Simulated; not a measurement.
# Sr4O6P2Mn2, a composed functional: a self-consistent calculation at fixed positions

Program: an electronic-structure code (development build), plane waves with its own PAW datasets. The cell is a slab in vacuum. It was generated, and needn't be a real material.

## Input

Lengths are in Å, energies in eV and positions fractional. Keys for the starting density, mixing and convergence are left out.

```yaml
crystal:
  lattice:
    - [14.519967, 0.0, 0.0]
    - [0.056465, 3.783792, 0.0]
    - [0.0, 0.0, 14.652243]
  atoms:
    - { symbol: Sr, position: [0.346634, 0.249306, 0.063144] }
    - { symbol: Sr, position: [0.653275, 0.707846, 0.196325] }
    - { symbol: O, position: [0.230035, 0.771527, 0.045978] }
    - { symbol: O, position: [0.226188, 0.261479, 0.195451] }
    - { symbol: O, position: [0.781982, 0.255479, 0.191545] }
    - { symbol: O, position: [0.762408, 0.794811, 0.069207] }
    - { symbol: P, position: [0.430185, 0.78487, 0.192716] }
    - { symbol: P, position: [0.552592, 0.257781, 0.095743] }
    - { symbol: O, position: [0.074258, 0.820311, 0.201049] }
    - { symbol: O, position: [0.921209, 0.238167, 0.058641] }
    - { symbol: Sr, position: [0.077674, 0.193787, 0.067436] }
    - { symbol: Sr, position: [0.909174, 0.782071, 0.191646] }
    - { symbol: Mn, position: [0.201849, 0.737616, 0.202613] }
    - { symbol: Mn, position: [0.787563, 0.241533, 0.064511] }
kpoints:
  mp_grid: { grid: [2, 5, 1], shift: [0.5, 0.0, 0.0] }
magnetization:
  spin_polarized: false
scf:
  occupations: { method: fermi_dirac }
  lower_state_search: "off"
hamiltonian:
  pseudopotentials: { kind: paw }
  xc: { exchange: rpbe, correlation: pbe }
basis:
  ecutwfc: 420
```

## Result

- Free energy: -26946.1500 eV per cell, -1924.7250 eV per atom (its zero depends on the PAW datasets)
- Energy extrapolated to zero smearing: -26945.9068 eV per cell
- Valence electrons: 116
- k-points at the start of the run: 5
- Spin: not polarised

Electrons near each atom are the smooth valence density's integral over a sphere (radii in Å: Sr 1.40, O 0.95, P 1.39, Mn 1.40). The spheres may overlap, only waves up to 11 Å⁻¹ are summed, and the values aren't ionic charges.

| Atom | Electrons |
|---|---|
| Sr 1 | 8.11 |
| Sr 2 | 8.16 |
| O 3 | 5.51 |
| O 4 | 5.61 |
| O 5 | 5.65 |
| O 6 | 5.68 |
| P 7 | 4.08 |
| P 8 | 4.21 |
| O 9 | 5.63 |
| O 10 | 5.61 |
| Sr 11 | 8.12 |
| Sr 12 | 8.09 |
| Mn 13 | 14.83 |
| Mn 14 | 15.34 |

Long-wave Fourier components of the smooth valence density, as its integral over the cell times exp(-iG·r), in electrons:

| h k l | d, Å | Re | Im |
|---|---|---|---|
| 0 0 1 | 14.652 | 70.4 | -75.9 |
| 1 0 0 | 14.518 | 18.2 | 0.48 |
| 1 0 1 | 10.313 | 8.53 | -7.12 |
| 1 0 -1 | 10.313 | 13.7 | 16.4 |
| 0 0 2 | 7.326 | -5.55 | -70.8 |
| 2 0 0 | 7.259 | -30.8 | -0.06 |
| 1 0 2 | 6.541 | 2.97 | -1.48 |
| 1 0 -2 | 6.541 | -4.55 | 20.0 |
| 2 0 1 | 6.505 | -25.1 | 25.7 |
| 2 0 -1 | 6.505 | -13.6 | -13.3 |
| 2 0 2 | 5.157 | 1.40 | 33.0 |
| 2 0 -2 | 5.157 | -1.18 | -3.77 |
| 0 0 3 | 4.884 | -23.6 | -18.0 |
| 3 0 0 | 4.840 | -15.3 | -1.84 |

This state isn't known to be the ground state.
